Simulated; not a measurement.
# Nd2Rh4, r2SCAN: a self-consistent calculation at fixed positions

Program: an electronic-structure code (development build), plane waves with its own PAW datasets. The cell is strained, with displaced atoms. It was generated, and needn't be a real material.

## Input

Lengths are in Å, energies in eV and positions fractional. Keys for the starting density, mixing and convergence are left out.

```yaml
crystal:
  lattice:
    - [-0.03099, 3.690315, 3.83011]
    - [3.932541, -0.093232, 3.892352]
    - [3.878575, 3.698591, -0.039267]
  atoms:
    - { symbol: Nd, position: [0.996485, 0.013495, 0.012736] }
    - { symbol: Nd, position: [0.25146, 0.253154, 0.245634] }
    - { symbol: Rh, position: [0.632107, 0.623288, 0.628091] }
    - { symbol: Rh, position: [0.123441, 0.624053, 0.621095] }
    - { symbol: Rh, position: [0.616341, 0.62997, 0.141544] }
    - { symbol: Rh, position: [0.609871, 0.130958, 0.634845] }
kpoints:
  mp_grid: { grid: [4, 4, 4], shift: [0.5, 0.0, 0.0] }
magnetization:
  spin_polarized: false
scf:
  occupations: { method: fermi_dirac }
  lower_state_search: standard
hamiltonian:
  pseudopotentials: { kind: paw }
  xc: r2scan
basis:
  ecutwfc: 500
```

## Result

- Free energy: -40350.1904 eV per cell, -6725.0317 eV per atom (its zero depends on the PAW datasets)
- Energy extrapolated to zero smearing: -40349.8368 eV per cell
- Valence electrons: 96
- k-points at the start of the run: 32
- Spin: not polarised

Electrons near each atom are the smooth valence density's integral over a sphere (radii in Å: Nd 1.40, Rh 1.40). The spheres may overlap, only waves up to 11 Å⁻¹ are summed, and the values aren't ionic charges.

| Atom | Electrons |
|---|---|
| Nd 1 | 11.58 |
| Nd 2 | 11.58 |
| Rh 3 | 16.31 |
| Rh 4 | 16.31 |
| Rh 5 | 16.31 |
| Rh 6 | 16.29 |

Long-wave Fourier components of the smooth valence density, as the integral over the cell of the density times exp(-iG·r), in electrons:

| h k l | d, Å | Re | Im |
|---|---|---|---|
| 0 1 0 | 4.522 | -10.3 | 8.79 |
| 0 0 1 | 4.438 | -10.0 | 8.62 |
| 1 0 0 | 4.424 | -10.8 | 9.03 |
| 1 1 1 | 4.375 | -9.76 | -11.2 |
| 0 1 1 | 3.920 | 3.18 | -1.67 |
| 1 1 0 | 3.880 | -1.09 | -0.30 |
| 1 0 1 | 3.739 | -0.21 | -0.64 |
| 1 2 1 | 2.765 | 11.3 | -1.26 |
| 1 0 -1 | 2.750 | 11.4 | 0.26 |
| 1 -1 0 | 2.736 | 11.3 | -0.39 |
| 0 1 -1 | 2.729 | 11.4 | -1.14 |
| 1 1 2 | 2.676 | 11.0 | 1.39 |
| 2 1 1 | 2.657 | 10.8 | 0.35 |
| 0 2 1 | 2.376 | 16.1 | 15.8 |

This state isn't known to be the ground state. Spin polarisation was switched off, and a magnetic state may lie much lower.
